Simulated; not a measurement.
# Th6Ge4, a composed functional: a self-consistent calculation at fixed positions

Program: an electronic-structure code (development build), plane waves with its own PAW datasets. The cell matches entry 1539178 of the Crystallography Open Database, at 1.043 times its volume per atom.

## Input

Lengths are in Å, energies in eV and positions fractional. Keys for the starting density, mixing and convergence are left out.

```yaml
crystal:
  lattice:
    - [8.062845, 0.0, 0.0]
    - [0.0, 8.062845, 0.0]
    - [0.0, 0.0, 4.252996]
  atoms:
    - { symbol: Th, position: [0.0, 0.0, 0.0] }
    - { symbol: Th, position: [0.5, 0.5, 0.0] }
    - { symbol: Th, position: [0.18, 0.68, 0.5] }
    - { symbol: Th, position: [0.32, 0.18, 0.5] }
    - { symbol: Th, position: [0.82, 0.32, 0.5] }
    - { symbol: Th, position: [0.68, 0.82, 0.5] }
    - { symbol: Ge, position: [0.39, 0.89, 0.0] }
    - { symbol: Ge, position: [0.11, 0.39, 0.0] }
    - { symbol: Ge, position: [0.61, 0.11, 0.0] }
    - { symbol: Ge, position: [0.89, 0.61, 0.0] }
kpoints:
  mp_grid: { grid: [3, 3, 4], shift: [0.5, 0.5, 0.0] }
magnetization:
  spin_polarized: false
scf:
  occupations: { method: fermi_dirac, width: 0.051 }
  lower_state_search: "off"
hamiltonian:
  pseudopotentials: { kind: paw }
  xc:
    exchange: { pbe: { weight: 1.0, kappa: 1.189, mu: 0.1781 } }
    correlation: { pbe: { weight: 1.0, beta: 0.0453 } }
basis:
  ecutwfc: 420
```

## Result

- Free energy: -96207.1133 eV per cell, -9620.7113 eV per atom (its zero depends on the PAW datasets)
- Energy extrapolated to zero smearing: -96207.0588 eV per cell
- Valence electrons: 128
- k-points at the start of the run: 9
- Spin: not polarised

Electrons near each atom are the smooth valence density's integral over a sphere (radii in Å: Th 1.40, Ge 1.40). The spheres may overlap, only waves up to 11 Å⁻¹ are summed, and the values aren't ionic charges.

| Atom | Electrons |
|---|---|
| Th 1 | 8.57 |
| Th 2 | 8.57 |
| Th 3 | 8.53 |
| Th 4 | 8.53 |
| Th 5 | 8.53 |
| Th 6 | 8.53 |
| Ge 7 | 13.08 |
| Ge 8 | 13.08 |
| Ge 9 | 13.08 |
| Ge 10 | 13.08 |

Long-wave Fourier components of the smooth valence density, as its integral over the cell times exp(-iG·r), in electrons:

| h k l | d, Å | Re | Im |
|---|---|---|---|
| 1 1 0 | 5.701 | -18.7 | 0.00 |
| 1 -1 0 | 5.701 | -18.7 | 0.00 |
| 0 0 1 | 4.253 | 32.7 | 0.00 |
| 0 2 0 | 4.031 | 5.04 | 0.00 |
| 2 0 0 | 4.031 | 5.04 | 0.00 |
| 1 2 0 | 3.606 | 12.2 | 0.00 |
| 1 -2 0 | 3.606 | -12.2 | 0.00 |
| 2 1 0 | 3.606 | -12.2 | 0.00 |
| 2 -1 0 | 3.606 | 12.2 | 0.00 |
| 1 1 1 | 3.409 | -11.7 | 0.00 |
| 1 1 -1 | 3.409 | -11.7 | 0.00 |
| 1 -1 1 | 3.409 | -11.7 | 0.00 |
| 1 -1 -1 | 3.409 | -11.7 | 0.00 |
| 0 2 1 | 2.926 | 23.2 | 0.00 |

This state isn't known to be the ground state.
